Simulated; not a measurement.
# TmIr2Si2, r2SCAN: a self-consistent calculation at fixed positions

Program: an electronic-structure code (development build), plane waves with its own PAW datasets. The cell is a known structure type with other elements put in, at an estimated volume. It was generated, and needn't be a real material.

## Input

Lengths are in Å, energies in eV and positions fractional. Keys for the starting density, mixing and convergence are left out.

```yaml
crystal:
  lattice:
    - [0.0, 4.013257, 0.0]
    - [4.013257, 0.0, 0.0]
    - [2.006629, 2.006629, -4.942854]
  atoms:
    - { symbol: Tm, position: [0.0, 0.0, 0.0] }
    - { symbol: Ir, position: [0.75, 0.25, 0.5] }
    - { symbol: Ir, position: [0.25, 0.75, 0.5] }
    - { symbol: Si, position: [0.377, 0.377, 0.246] }
    - { symbol: Si, position: [0.623, 0.623, 0.754] }
kpoints:
  mp_grid: { grid: [5, 5, 4], shift: [0.5, 0.5, 0.5] }
magnetization:
  spin_polarized: false
scf:
  occupations: { method: fermi_dirac, width: 0.0151 }
  lower_state_search: standard
hamiltonian:
  pseudopotentials: { kind: paw }
  xc: r2scan
basis:
  ecutwfc: 500
```

## Result

- Free energy: -38102.9846 eV per cell, -7620.5969 eV per atom (its zero depends on the PAW datasets)
- Energy extrapolated to zero smearing: -38102.9804 eV per cell
- Valence electrons: 65
- k-points at the start of the run: 30
- Spin: not polarised

Electrons near each atom are the smooth valence density's integral over a sphere (radii in Å: Tm 1.40, Ir 1.40, Si 1.40). The spheres may overlap, only waves up to 11 Å⁻¹ are summed, and the values aren't ionic charges.

| Atom | Electrons |
|---|---|
| Tm 1 | 20.88 |
| Ir 2 | 16.42 |
| Ir 3 | 16.42 |
| Si 4 | 4.21 |
| Si 5 | 4.21 |

Long-wave Fourier components of the smooth valence density, as its integral over the cell times exp(-iG·r), in electrons:

| h k l | d, Å | Re | Im |
|---|---|---|---|
| 0 0 1 | 4.943 | -8.05 | 0.00 |
| 0 1 0 | 3.719 | 15.1 | 0.00 |
| 0 1 1 | 3.719 | 15.1 | 0.00 |
| 1 0 0 | 3.719 | 15.1 | 0.00 |
| 1 0 1 | 3.719 | 15.1 | 0.00 |
| 1 -1 0 | 2.838 | -1.82 | 0.00 |
| 1 1 1 | 2.838 | -1.82 | 0.00 |
| 0 1 2 | 2.547 | 15.0 | 0.00 |
| 0 1 -1 | 2.547 | 15.0 | 0.00 |
| 1 0 2 | 2.547 | 15.0 | 0.00 |
| 1 0 -1 | 2.547 | 15.0 | 0.00 |
| 0 0 2 | 2.471 | 28.6 | 0.00 |
| 1 -1 1 | 2.461 | 29.7 | 0.00 |
| 1 -1 -1 | 2.461 | 29.7 | 0.00 |

This state isn't known to be the ground state.
